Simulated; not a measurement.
# O8Ga2Sb2, a composed functional: a self-consistent calculation at fixed positions

Program: an electronic-structure code (development build), plane waves with its own PAW datasets. The cell is a known structure type with other elements put in, at an estimated volume. It was generated, and needn't be a real material. It carries a charge of +1 e.

## Input

Lengths are in Å, energies in eV and positions fractional. Keys for the starting density, mixing and convergence are left out.

```yaml
crystal:
  lattice:
    - [3.710363, 3.696982, 0.0]
    - [3.710363, -3.696982, 0.0]
    - [0.0, 0.0, -7.303695]
  atoms:
    - { symbol: O, position: [0.228, 0.176, 0.813] }
    - { symbol: O, position: [0.772, 0.824, 0.313] }
    - { symbol: O, position: [0.176, 0.228, 0.187] }
    - { symbol: O, position: [0.824, 0.772, 0.687] }
    - { symbol: O, position: [0.612, 0.27, 0.031] }
    - { symbol: O, position: [0.388, 0.73, 0.531] }
    - { symbol: O, position: [0.27, 0.612, 0.969] }
    - { symbol: O, position: [0.73, 0.388, 0.469] }
    - { symbol: Ga, position: [0.186, 0.814, 0.75] }
    - { symbol: Ga, position: [0.814, 0.186, 0.25] }
    - { symbol: Sb, position: [0.316, 0.316, 0.0] }
    - { symbol: Sb, position: [0.684, 0.684, 0.5] }
kpoints:
  mp_grid: { grid: [4, 4, 3], shift: [0.5, 0.5, 0.5] }
magnetization:
  spin_polarized: false
scf:
  occupations: { method: cold, width: 0.1722 }
  lower_state_search: "off"
hamiltonian:
  pseudopotentials: { kind: paw }
  xc:
    exchange: { pbe: { weight: 1.0, kappa: 1.183, mu: 0.1138 } }
    correlation: pbe
total_charge: 1
basis:
  ecutwfc: 420
```

## Result

- Free energy: -24703.5582 eV per cell, -2058.6299 eV per atom (its zero depends on the PAW datasets)
- Energy extrapolated to zero smearing: -24703.5920 eV per cell
- Valence electrons: 103
- k-points at the start of the run: 12
- Spin: not polarised

Electrons near each atom are the smooth valence density's integral over a sphere (radii in Å: O 0.95, Ga 1.40, Sb 1.40). The spheres may overlap, only waves up to 11 Å⁻¹ are summed, and the values aren't ionic charges.

| Atom | Electrons |
|---|---|
| O 1 | 5.94 |
| O 2 | 5.94 |
| O 3 | 5.94 |
| O 4 | 5.94 |
| O 5 | 6.00 |
| O 6 | 6.00 |
| O 7 | 6.00 |
| O 8 | 6.00 |
| Ga 9 | 12.31 |
| Ga 10 | 12.31 |
| Sb 11 | 17.66 |
| Sb 12 | 17.66 |

Long-wave Fourier components of the smooth valence density, as the integral over the cell of the density times exp(-iG·r), in electrons:

| h k l | d, Å | Re | Im |
|---|---|---|---|
| 0 1 0 | 5.238 | -4.31 | 0.00 |
| 1 0 0 | 5.238 | -4.31 | 0.00 |
| 1 0 1 | 4.256 | 23.2 | -31.0 |
| 1 0 -1 | 4.256 | -23.2 | -31.0 |
| 0 1 1 | 4.256 | -23.2 | -31.0 |
| 0 1 -1 | 4.256 | 23.2 | -31.0 |
| 1 1 0 | 3.710 | 4.19 | 0.00 |
| 1 -1 0 | 3.697 | 14.5 | 0.00 |
| 0 0 2 | 3.652 | 4.92 | 0.00 |
| 1 1 1 | 3.308 | 0.00 | 22.3 |
| 1 1 -1 | 3.308 | 0.00 | 22.3 |
| 1 -1 1 | 3.299 | 15.9 | 0.00 |
| 1 -1 -1 | 3.299 | -15.9 | 0.00 |
| 1 0 2 | 2.996 | -25.3 | 0.20 |

This state isn't known to be the ground state.
